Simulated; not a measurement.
# CrOCl4, r2SCAN +U: a self-consistent calculation at fixed positions

Program: an electronic-structure code (development build), plane waves with its own PAW datasets. The cell is a known structure type with other elements put in, then strained and with its atoms displaced. It was generated, and needn't be a real material.

## Input

Lengths are in Å, energies in eV and positions fractional. Keys for the starting density, mixing and convergence are left out.

```yaml
crystal:
  lattice:
    - [-0.041423, -0.053947, 3.929464]
    - [4.180446, -4.256347, 1.978024]
    - [4.195697, 4.230176, -2.06595]
  atoms:
    - { symbol: Cr, position: [0.996946, 0.997704, 0.994202] }
    - { symbol: O, position: [0.546507, 0.994786, 0.008273] }
    - { symbol: Cl, position: [0.338597, 0.8059, 0.323597] }
    - { symbol: Cl, position: [0.14243, 0.672241, 0.8018] }
    - { symbol: Cl, position: [0.826509, 0.194248, 0.678769] }
    - { symbol: Cl, position: [0.015677, 0.330177, 0.184164] }
kpoints:
  mp_grid: { grid: [5, 3, 3], shift: [0.0, 0.0, 0.5] }
magnetization:
  spin_polarized: true
scf:
  occupations: { method: fermi_dirac }
hamiltonian:
  pseudopotentials: { kind: paw }
  xc: r2scan
  hubbard:
    projectors: all-electron-ortho-atomic
    sites: [{ species: Cr, l: d, u_eff: 3.02 }]
basis:
  ecutwfc: 500
```

## Result

- Free energy: -8284.7809 eV per cell, -1380.7968 eV per atom (its zero depends on the PAW datasets)
- Energy extrapolated to zero smearing: -8284.7086 eV per cell
- Valence electrons: 48
- k-points at the start of the run: 23
- Spin: collinear
- Total spin moment of the cell: about 0.0 μB

Electrons near each atom are the smooth valence density's integral over a sphere (radii in Å: Cr 1.40, O 0.95, Cl 1.28). The spheres may overlap, only waves up to 11 Å⁻¹ are summed, and the values aren't ionic charges. The spin moments are the program's own, from other spheres that don't overlap.

| Atom | Electrons | Spin moment, μB |
|---|---|---|
| Cr 1 | 13.88 | 2.06 |
| O 2 | 5.46 | -0.87 |
| Cl 3 | 6.10 | -0.33 |
| Cl 4 | 6.10 | -0.31 |
| Cl 5 | 6.11 | -0.32 |
| Cl 6 | 6.08 | -0.35 |

Eigenvalues of the Hubbard occupation matrices (spin up; spin down):

- Cr 1 3d: 0.41 0.51 0.81 0.81 0.97; 0.09 0.11 0.11 0.25 0.30

Long-wave Fourier components of the smooth valence density, as its integral over the cell times exp(-iG·r), in electrons:

| h k l | d, Å | Re | Im |
|---|---|---|---|
| 0 1 0 | 5.961 | 16.1 | 0.41 |
| 0 0 1 | 5.922 | 16.7 | 0.37 |
| 0 1 -1 | 4.215 | 12.5 | -0.21 |
| 0 1 1 | 4.187 | 12.9 | 0.04 |
| 1 1 -1 | 3.598 | 11.5 | -2.73 |
| 1 0 -1 | 3.585 | 12.1 | -2.71 |
| 1 1 0 | 3.527 | 11.5 | -1.87 |
| 1 0 0 | 3.523 | 12.1 | -1.95 |
| 0 2 0 | 2.981 | 4.41 | 0.60 |
| 0 0 2 | 2.961 | 4.13 | -0.15 |
| 1 1 -2 | 2.761 | 3.74 | 0.39 |
| 1 0 -2 | 2.752 | -3.99 | 5.61 |
| 1 2 -1 | 2.742 | -4.42 | 6.18 |
| 1 -1 -1 | 2.725 | 3.86 | 1.48 |

This state isn't known to be the ground state.
